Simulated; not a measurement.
# TlBr6Zn, a composed functional: a self-consistent calculation at fixed positions

Program: an electronic-structure code (development build), plane waves with its own PAW datasets. The cell is a known structure type with other elements put in, then strained and with its atoms displaced. It was generated, and needn't be a real material.

## Input

Lengths are in Å, energies in eV and positions fractional. Keys for the starting density, mixing and convergence are left out.

```yaml
crystal:
  lattice:
    - [3.314792, 5.762465, 0.023543]
    - [-3.301473, 5.754776, 0.119587]
    - [-0.09139, -3.764265, 6.106053]
  atoms:
    - { symbol: Tl, position: [0.462179, 0.56201, 0.513896] }
    - { symbol: Br, position: [0.274525, 0.59568, 0.737682] }
    - { symbol: Br, position: [0.898874, 0.273229, 0.831076] }
    - { symbol: Br, position: [0.625395, 0.888643, 0.72783] }
    - { symbol: Br, position: [0.725238, 0.378793, 0.213612] }
    - { symbol: Br, position: [0.082269, 0.778558, 0.2572] }
    - { symbol: Br, position: [0.314606, 0.144837, 0.180502] }
    - { symbol: Zn, position: [0.03223, 0.046187, 0.015321] }
kpoints:
  mp_grid: { grid: [4, 3, 3], shift: [0.0, 0.0, 0.0] }
magnetization:
  spin_polarized: false
scf:
  occupations: { method: cold, width: 0.018 }
  lower_state_search: "off"
hamiltonian:
  pseudopotentials: { kind: paw }
  xc: { exchange: { slater: 0.56, b88: 0.44 }, correlation: lda }
basis:
  ecutwfc: 420
```

## Result

- Free energy: -31168.9152 eV per cell, -3896.1144 eV per atom (its zero depends on the PAW datasets)
- Energy extrapolated to zero smearing: -31168.9147 eV per cell
- Valence electrons: 67
- k-points at the start of the run: 19
- Spin: not polarised

Electrons near each atom are the smooth valence density's integral over a sphere (radii in Å: Tl 1.40, Br 1.40, Zn 1.40). The spheres may overlap, only waves up to 11 Å⁻¹ are summed, and the values aren't ionic charges.

| Atom | Electrons |
|---|---|
| Tl 1 | 11.48 |
| Br 2 | 6.17 |
| Br 3 | 6.31 |
| Br 4 | 6.10 |
| Br 5 | 6.04 |
| Br 6 | 6.11 |
| Br 7 | 6.39 |
| Zn 8 | 12.16 |

Long-wave Fourier components of the smooth valence density, as its integral over the cell times exp(-iG·r), in electrons:

| h k l | d, Å | Re | Im |
|---|---|---|---|
| 0 0 1 | 6.150 | 4.83 | -0.24 |
| 0 1 0 | 5.529 | -0.29 | -0.45 |
| 1 0 0 | 5.463 | 1.61 | -5.10 |
| 1 1 -1 | 5.458 | 0.20 | -5.11 |
| 1 1 0 | 4.939 | 21.7 | -7.14 |
| 1 0 -1 | 4.903 | 23.5 | 5.35 |
| 0 1 -1 | 4.788 | 22.6 | -9.51 |
| 0 1 1 | 3.660 | 12.8 | -12.5 |
| 1 0 1 | 3.574 | 15.2 | -2.99 |
| 1 1 -2 | 3.557 | 12.6 | -7.75 |
| 2 1 -1 | 3.324 | 2.53 | -3.48 |
| 1 2 -1 | 3.316 | 3.20 | -7.62 |
| 1 -1 0 | 3.307 | 9.44 | 5.12 |
| 1 1 1 | 3.142 | -0.02 | -6.88 |

This state isn't known to be the ground state.
